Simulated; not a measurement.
# OC2NH5, PBE: a self-consistent calculation at fixed positions

Program: an electronic-structure code (development build), plane waves with its own PAW datasets. The system is an isolated atom, molecule or cluster in a periodic box.

## Input

Lengths are in Å, energies in eV and positions fractional. Keys for the starting density, mixing and convergence are left out.

```yaml
crystal:
  lattice:
    - [12.485767, 0.0, 0.0]
    - [0.0, 13.23256, 0.0]
    - [0.0, 0.0, 12.541045]
  atoms:
    - { symbol: O, position: [0.502264379, 0.62724366, 0.606689846] }
    - { symbol: C, position: [0.530710554, 0.54530801, 0.564717064] }
    - { symbol: "N", position: [0.489177215, 0.503922305, 0.467512628] }
    - { symbol: C, position: [0.479781059, 0.41210026, 0.464940663] }
    - { symbol: H, position: [0.604948533, 0.505548341, 0.598986297] }
    - { symbol: H, position: [0.395051467, 0.531060604, 0.470389198] }
    - { symbol: H, position: [0.555306773, 0.37275634, 0.462809513] }
    - { symbol: H, position: [0.433436505, 0.376674855, 0.535739857] }
    - { symbol: H, position: [0.44116642, 0.381313287, 0.393310154] }
kpoints:
  mp_grid: { grid: [1, 1, 1], shift: [0.0, 0.0, 0.0] }
magnetization:
  spin_polarized: false
scf:
  occupations: { method: fermi_dirac, width: 0.0457 }
  lower_state_search: "off"
hamiltonian:
  pseudopotentials: { kind: paw }
  xc: pbe
basis:
  ecutwfc: 420
```

## Result

- Free energy: -1530.5038 eV per cell, -170.0560 eV per atom (its zero depends on the PAW datasets)
- Energy extrapolated to zero smearing: -1530.5038 eV per cell
- Valence electrons: 24
- k-points at the start of the run: 1
- Spin: not polarised

Electrons near each atom are the smooth valence density's integral over a sphere (radii in Å: O 0.95, C 1.06, N 1.02, H 0.66). The spheres may overlap, only waves up to 11 Å⁻¹ are summed, and the values aren't ionic charges.

| Atom | Electrons |
|---|---|
| O 1 | 5.85 |
| C 2 | 4.99 |
| N 3 | 5.71 |
| C 4 | 5.31 |
| H 5 | 0.81 |
| H 6 | 0.67 |
| H 7 | 0.90 |
| H 8 | 0.82 |
| H 9 | 0.88 |

Long-wave Fourier components of the smooth valence density, as its integral over the cell times exp(-iG·r), in electrons:

| h k l | d, Å | Re | Im |
|---|---|---|---|
| 0 1 0 | 13.233 | -19.9 | 1.80 |
| 0 0 1 | 12.541 | -21.1 | 3.22 |
| 1 0 0 | 12.486 | -22.7 | -0.38 |
| 0 1 1 | 9.102 | 13.8 | -3.14 |
| 0 1 -1 | 9.102 | 21.5 | 1.29 |
| 1 1 0 | 9.081 | 18.2 | -1.63 |
| 1 -1 0 | 9.081 | 19.5 | 2.10 |
| 1 0 1 | 8.848 | 19.0 | -2.62 |
| 1 0 -1 | 8.848 | 20.8 | 3.53 |
| 1 1 1 | 7.355 | -11.5 | 2.71 |
| 1 1 -1 | 7.355 | -20.7 | -1.36 |
| 1 -1 1 | 7.355 | -20.2 | 0.83 |
| 1 -1 -1 | 7.355 | -14.4 | -3.47 |
| 0 2 0 | 6.616 | 10.5 | -2.41 |

This state isn't known to be the ground state.
